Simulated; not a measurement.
# S4Ag4Tl4, PBE: a self-consistent calculation at fixed positions

Program: an electronic-structure code (development build), plane waves with its own PAW datasets. The cell is a known structure type with other elements put in, then strained and with its atoms displaced. It was generated, and needn't be a real material.

## Input

Lengths are in Å, energies in eV and positions fractional. Keys for the starting density, mixing and convergence are left out.

```yaml
crystal:
  lattice:
    - [7.049128, -0.126414, 0.140054]
    - [-0.078421, 4.506573, 0.079301]
    - [0.162805, 0.148598, 8.432742]
  atoms:
    - { symbol: S, position: [0.324946, 0.247545, 0.134828] }
    - { symbol: S, position: [0.179468, 0.716674, 0.608018] }
    - { symbol: S, position: [0.846367, 0.261732, 0.412438] }
    - { symbol: S, position: [0.642109, 0.744474, 0.903929] }
    - { symbol: Ag, position: [0.672147, 0.289534, 0.078142] }
    - { symbol: Ag, position: [0.815498, 0.719534, 0.596135] }
    - { symbol: Ag, position: [0.182281, 0.230799, 0.416861] }
    - { symbol: Ag, position: [0.320996, 0.77617, 0.94052] }
    - { symbol: Tl, position: [0.492577, 0.281184, 0.672403] }
    - { symbol: Tl, position: [0.991648, 0.755292, 0.18025] }
    - { symbol: Tl, position: [0.024936, 0.240702, 0.803541] }
    - { symbol: Tl, position: [0.503193, 0.75694, 0.316442] }
kpoints:
  mp_grid: { grid: [3, 4, 2], shift: [0.0, 0.0, 0.5] }
magnetization:
  spin_polarized: false
scf:
  occupations: { method: fermi_dirac }
  lower_state_search: "off"
hamiltonian:
  pseudopotentials: { kind: paw }
  xc: pbe
basis:
  ecutwfc: 420
```

## Result

- Free energy: -79747.6055 eV per cell, -6645.6338 eV per atom (its zero depends on the PAW datasets)
- Energy extrapolated to zero smearing: -79747.5919 eV per cell
- Valence electrons: 152
- k-points at the start of the run: 12
- Spin: not polarised

Electrons near each atom are the smooth valence density's integral over a sphere (radii in Å: S 1.32, Ag 1.40, Tl 1.40). The spheres may overlap, only waves up to 11 Å⁻¹ are summed, and the values aren't ionic charges.

| Atom | Electrons |
|---|---|
| S 1 | 5.29 |
| S 2 | 5.24 |
| S 3 | 5.27 |
| S 4 | 5.34 |
| Ag 5 | 18.02 |
| Ag 6 | 17.98 |
| Ag 7 | 18.10 |
| Ag 8 | 18.09 |
| Tl 9 | 11.21 |
| Tl 10 | 11.20 |
| Tl 11 | 11.21 |
| Tl 12 | 11.21 |

Long-wave Fourier components of the smooth valence density, as its integral over the cell times exp(-iG·r), in electrons:

| h k l | d, Å | Re | Im |
|---|---|---|---|
| 0 0 1 | 8.424 | -0.01 | -0.99 |
| 1 0 0 | 7.042 | -2.13 | -2.68 |
| 1 0 1 | 5.513 | -17.4 | 1.48 |
| 1 0 -1 | 5.299 | -13.9 | -2.14 |
| 0 1 0 | 4.502 | -4.20 | 0.20 |
| 0 0 2 | 4.212 | 12.0 | -6.06 |
| 0 1 1 | 4.032 | -3.64 | 2.01 |
| 0 1 -1 | 3.912 | 6.77 | 5.88 |
| 1 -1 0 | 3.857 | 5.02 | -8.12 |
| 1 1 0 | 3.732 | -1.13 | -10.1 |
| 1 0 2 | 3.680 | 28.0 | -1.06 |
| 1 0 -2 | 3.552 | -35.8 | -1.96 |
| 2 0 0 | 3.521 | -9.64 | -2.21 |
| 1 -1 -1 | 3.519 | -32.8 | -3.90 |

This state isn't known to be the ground state.
